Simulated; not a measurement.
# PbTiO3, B3LYP: a self-consistent calculation at fixed positions

Program: an electronic-structure code (development build), plane waves with its own PAW datasets. The cell matches entry 2107523 of the Crystallography Open Database, at 0.964 times its volume per atom.

## Input

Lengths are in Å, energies in eV and positions fractional. Keys for the starting density, mixing and convergence are left out.

```yaml
crystal:
  lattice:
    - [3.86461549, 0.0, 0.0]
    - [0.0, 3.86461549, 0.0]
    - [0.0, 0.0, 4.07465646]
  atoms:
    - { symbol: Pb, position: [0.0, 0.0, 0.0] }
    - { symbol: Ti, position: [0.5, 0.5, 0.5347], spin: 1.0 }
    - { symbol: O, position: [0.5, 0.5, 0.102] }
    - { symbol: O, position: [0.5, 0.0, 0.605] }
    - { symbol: O, position: [0.0, 0.5, 0.605] }
kpoints:
  mp_grid: { grid: [3, 3, 3], shift: [0, 0, 0] }
magnetization:
  spin_polarized: true
scf:
  occupations: { method: gaussian, width: 0.0483 }
hamiltonian:
  pseudopotentials: { kind: paw }
  xc: b3lyp
basis:
  ecutwfc: 420
```

## Result

The hybrid ran on the mesh above. Its free energy and density were then corrected to a 5×5×5 mesh, by adding the change that a BLYP run showed between the two meshes.

- Free energy: -16139.2604 eV per cell, -3227.8521 eV per atom (its zero depends on the PAW datasets)
- Valence electrons: 44
- k-points at the start of the run: 6
- Spin: collinear, with every site's spin moment under 0.01 μB

Electrons near each atom are the smooth valence density's integral over a sphere (radii in Å: Pb 1.40, Ti 1.40, O 0.95). The spheres may overlap, only waves up to 11 Å⁻¹ are summed, and the values aren't ionic charges.

| Atom | Electrons |
|---|---|
| Pb 1 | 11.84 |
| Ti 2 | 12.14 |
| O 3 | 5.77 |
| O 4 | 5.79 |
| O 5 | 5.79 |

Long-wave Fourier components of the smooth valence density, as its integral over the cell times exp(-iG·r), in electrons:

| h k l | d, Å | Re | Im |
|---|---|---|---|
| 0 0 1 | 4.075 | -3.01 | 5.08 |
| 0 1 0 | 3.865 | -4.33 | 0.00 |
| 1 0 0 | 3.865 | -4.33 | 0.00 |
| 0 1 1 | 2.804 | 10.1 | 1.12 |
| 0 1 -1 | 2.804 | 10.1 | -1.12 |
| 1 0 1 | 2.804 | 10.1 | 1.12 |
| 1 0 -1 | 2.804 | 10.1 | -1.12 |
| 1 1 0 | 2.733 | 9.07 | 0.00 |
| 1 -1 0 | 2.733 | 9.07 | 0.00 |
| 1 1 1 | 2.270 | 8.46 | -5.42 |
| 1 1 -1 | 2.270 | 8.46 | 5.42 |
| 1 -1 1 | 2.270 | 8.46 | -5.42 |
| 1 -1 -1 | 2.270 | 8.46 | 5.42 |
| 0 0 2 | 2.037 | 11.3 | -11.2 |

This state isn't known to be the ground state. A hybrid can settle in a wrong state on a partly filled d or f shell, so these values are doubtful.
